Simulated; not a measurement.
# WSr2KO6, PBE: a self-consistent calculation at fixed positions

Program: an electronic-structure code (development build), plane waves with its own PAW datasets. The cell is a known structure type with other elements put in, at an estimated volume. It was generated, and needn't be a real material.

## Input

Lengths are in Å, energies in eV and positions fractional. Keys for the starting density, mixing and convergence are left out.

```yaml
crystal:
  lattice:
    - [0.0, 4.170969, 4.170969]
    - [4.170969, 0.0, 4.170969]
    - [4.170969, 4.170969, 0.0]
  atoms:
    - { symbol: W, position: [0.0, 0.0, 0.0] }
    - { symbol: Sr, position: [0.25, 0.25, 0.25] }
    - { symbol: Sr, position: [0.75, 0.75, 0.75] }
    - { symbol: K, position: [0.5, 0.5, 0.5] }
    - { symbol: O, position: [0.776, 0.224, 0.224] }
    - { symbol: O, position: [0.224, 0.776, 0.224] }
    - { symbol: O, position: [0.224, 0.776, 0.776] }
    - { symbol: O, position: [0.776, 0.224, 0.776] }
    - { symbol: O, position: [0.224, 0.224, 0.776] }
    - { symbol: O, position: [0.776, 0.776, 0.224] }
kpoints:
  mp_grid: { grid: [4, 4, 4], shift: [0.0, 0.0, 0.0] }
magnetization:
  spin_polarized: false
scf:
  occupations: { method: fermi_dirac, width: 0.1226 }
  lower_state_search: "off"
hamiltonian:
  pseudopotentials: { kind: paw }
  xc: pbe
basis:
  ecutwfc: 420
```

## Result

- Free energy: -22421.4973 eV per cell, -2242.1497 eV per atom (its zero depends on the PAW datasets)
- Energy extrapolated to zero smearing: -22421.3359 eV per cell
- Valence electrons: 79
- k-points at the start of the run: 8
- Spin: not polarised

Electrons near each atom are the smooth valence density's integral over a sphere (radii in Å: W 1.40, Sr 1.40, K 1.40, O 0.95). The spheres may overlap, only waves up to 11 Å⁻¹ are summed, and the values aren't ionic charges.

| Atom | Electrons |
|---|---|
| W 1 | 14.16 |
| Sr 2 | 7.92 |
| Sr 3 | 7.92 |
| K 4 | 8.33 |
| O 5 | 5.73 |
| O 6 | 5.73 |
| O 7 | 5.73 |
| O 8 | 5.73 |
| O 9 | 5.73 |
| O 10 | 5.73 |

Long-wave Fourier components of the smooth valence density, as its integral over the cell times exp(-iG·r), in electrons:

| h k l | d, Å | Re | Im |
|---|---|---|---|
| 0 0 1 | 4.816 | 8.62 | 0.00 |
| 0 1 0 | 4.816 | 8.62 | 0.00 |
| 1 0 0 | 4.816 | 8.62 | 0.00 |
| 1 1 1 | 4.816 | 8.62 | 0.00 |
| 0 1 1 | 4.171 | 14.6 | 0.00 |
| 1 0 1 | 4.171 | 14.6 | 0.00 |
| 1 1 0 | 4.171 | 14.6 | 0.00 |
| 0 1 -1 | 2.949 | 13.1 | 0.00 |
| 1 0 -1 | 2.949 | 13.1 | 0.00 |
| 1 1 2 | 2.949 | 13.1 | 0.00 |
| 1 2 1 | 2.949 | 13.1 | 0.00 |
| 1 -1 0 | 2.949 | 13.1 | 0.00 |
| 2 1 1 | 2.949 | 13.1 | 0.00 |
| 0 1 2 | 2.515 | 0.32 | 0.00 |

This state isn't known to be the ground state.
